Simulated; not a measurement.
# Al2H8Na2, BLYP: a self-consistent calculation at fixed positions

Program: an electronic-structure code (development build), plane waves with its own PAW datasets. The cell is disordered. It was generated, and needn't be a real material.

## Input

Lengths are in Å, energies in eV and positions fractional. Keys for the starting density, mixing and convergence are left out.

```yaml
crystal:
  lattice:
    - [5.520234, -0.956252, -0.501643]
    - [0.369626, 6.607074, -0.199277]
    - [0.600456, 0.175597, 4.319981]
  atoms:
    - { symbol: Al, position: [0.688441, 0.181023, 0.399375] }
    - { symbol: Al, position: [0.24754, 0.633494, 0.260292] }
    - { symbol: H, position: [0.810582, 0.419393, 0.044309] }
    - { symbol: H, position: [0.285791, 0.719778, 0.7676] }
    - { symbol: H, position: [0.180163, 0.004661, 0.432579] }
    - { symbol: H, position: [0.059789, 0.325853, 0.452001] }
    - { symbol: H, position: [0.938911, 0.410656, 0.732112] }
    - { symbol: H, position: [0.613799, 0.79363, 0.246606] }
    - { symbol: H, position: [0.588868, 0.52884, 0.096067] }
    - { symbol: H, position: [0.878123, 0.491294, 0.361468] }
    - { symbol: Na, position: [0.846561, 0.779707, 0.735359] }
    - { symbol: Na, position: [0.265792, 0.203635, 0.920916] }
kpoints:
  mp_grid: { grid: [3, 3, 4], shift: [0.5, 0.5, 0.5] }
magnetization:
  spin_polarized: false
scf:
  occupations: { method: fermi_dirac }
  lower_state_search: "off"
hamiltonian:
  pseudopotentials: { kind: paw }
  xc: blyp
basis:
  ecutwfc: 420
```

## Result

- Free energy: -4179.5217 eV per cell, -348.2935 eV per atom (its zero depends on the PAW datasets)
- Energy extrapolated to zero smearing: -4179.4790 eV per cell
- Valence electrons: 32
- k-points at the start of the run: 18
- Spin: not polarised

Electrons near each atom are the smooth valence density's integral over a sphere (radii in Å: Al 1.40, H 0.66, Na 1.40). The spheres may overlap, only waves up to 11 Å⁻¹ are summed, and the values aren't ionic charges.

| Atom | Electrons |
|---|---|
| Al 1 | 1.65 |
| Al 2 | 1.62 |
| H 3 | 0.53 |
| H 4 | 0.58 |
| H 5 | 0.56 |
| H 6 | 0.57 |
| H 7 | 0.55 |
| H 8 | 0.58 |
| H 9 | 0.55 |
| H 10 | 0.58 |
| Na 11 | 8.19 |
| Na 12 | 8.19 |

Long-wave Fourier components of the smooth valence density, as the integral over the cell of the density times exp(-iG·r), in electrons:

| h k l | d, Å | Re | Im |
|---|---|---|---|
| 0 1 0 | 6.577 | 0.49 | 0.10 |
| 1 0 0 | 5.584 | 4.44 | -0.79 |
| 1 -1 0 | 4.516 | 10.2 | -5.06 |
| 0 0 1 | 4.360 | 4.01 | 7.79 |
| 1 1 0 | 4.038 | -11.3 | 0.89 |
| 0 1 1 | 3.673 | -3.25 | -2.82 |
| 0 1 -1 | 3.597 | 3.52 | -7.86 |
| 1 0 1 | 3.509 | -3.80 | -1.25 |
| 1 0 -1 | 3.369 | -1.24 | -10.0 |
| 0 2 0 | 3.288 | -11.6 | -0.60 |
| 1 -1 1 | 3.166 | 9.49 | 5.78 |
| 1 -1 -1 | 3.108 | 1.57 | -10.3 |
| 1 1 1 | 3.030 | -9.07 | -8.63 |
| 1 -2 0 | 2.985 | 4.69 | -1.95 |

This state isn't known to be the ground state.
